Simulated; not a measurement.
# Cu2Sc2O4, r2SCAN +U: a self-consistent calculation at fixed positions

Program: an electronic-structure code (development build), plane waves with its own PAW datasets. The cell matches entry 4000163 of the Crystallography Open Database, at 0.984 times its volume per atom.

## Input

Lengths are in Å, energies in eV and positions fractional. Keys for the starting density, mixing and convergence are left out.

```yaml
crystal:
  lattice:
    - [3.20105312, 0.0, 0.0]
    - [-1.60052656, 2.77219415, 0.0]
    - [0.0, 0.0, 11.34077164]
  atoms:
    - { symbol: Cu, position: [0.3333, 0.6667, 0.25] }
    - { symbol: Cu, position: [0.6666, 0.3333, 0.75] }
    - { symbol: Sc, position: [0.0, 0.0, 0.0] }
    - { symbol: Sc, position: [0.0, 0.0, 0.5] }
    - { symbol: O, position: [0.3333, 0.6667, 0.08955] }
    - { symbol: O, position: [0.6666, 0.3333, 0.58955] }
    - { symbol: O, position: [0.3333, 0.6667, 0.41045] }
    - { symbol: O, position: [0.6667, 0.3334, 0.91045] }
kpoints:
  mp_grid: { grid: [6, 6, 2], shift: [0.0, 0.0, 0.5] }
magnetization:
  spin_polarized: false
scf:
  occupations: { method: fermi_dirac }
hamiltonian:
  pseudopotentials: { kind: paw }
  xc: r2scan
  hubbard:
    projectors: all-electron-ortho-atomic
    sites: [{ species: Cu, l: d, u_eff: 3.05 }]
basis:
  ecutwfc: 500
```

## Result

- Free energy: -19827.5028 eV per cell, -2478.4379 eV per atom (its zero depends on the PAW datasets)
- Energy extrapolated to zero smearing: -19827.5028 eV per cell
- Valence electrons: 84
- k-points at the start of the run: 36
- Spin: not polarised

Electrons near each atom are the smooth valence density's integral over a sphere (radii in Å: Cu 1.40, Sc 1.40, O 0.95). The spheres may overlap, only waves up to 11 Å⁻¹ are summed, and the values aren't ionic charges.

| Atom | Electrons |
|---|---|
| Cu 1 | 19.09 |
| Cu 2 | 19.09 |
| Sc 3 | 9.98 |
| Sc 4 | 9.98 |
| O 5 | 5.83 |
| O 6 | 5.83 |
| O 7 | 5.83 |
| O 8 | 5.83 |

Eigenvalues of the Hubbard occupation matrices (for one spin):

- Cu 1 3d: 0.87 0.99 0.99 1.00 1.00
- Cu 2 3d: 0.87 0.99 0.99 1.00 1.00

Long-wave Fourier components of the smooth valence density, as its integral over the cell times exp(-iG·r), in electrons:

| h k l | d, Å | Re | Im |
|---|---|---|---|
| 0 0 2 | 5.670 | -7.18 | 0.00 |
| 0 0 4 | 2.835 | 29.6 | 0.00 |
| 0 1 0 | 2.772 | -11.0 | 0.00 |
| 1 0 0 | 2.772 | -11.0 | -0.01 |
| 1 -1 0 | 2.772 | -11.0 | -0.01 |
| 0 1 1 | 2.693 | 31.7 | 0.00 |
| 0 1 -1 | 2.693 | -31.7 | 0.00 |
| 1 0 1 | 2.693 | -31.7 | -0.01 |
| 1 0 -1 | 2.693 | 31.7 | 0.01 |
| 1 -1 1 | 2.693 | 31.7 | 0.01 |
| 1 -1 -1 | 2.693 | -31.7 | -0.01 |
| 0 1 2 | 2.490 | 20.4 | 0.00 |
| 0 1 -2 | 2.490 | 20.4 | 0.00 |
| 1 0 2 | 2.490 | 20.4 | 0.01 |

This state isn't known to be the ground state.
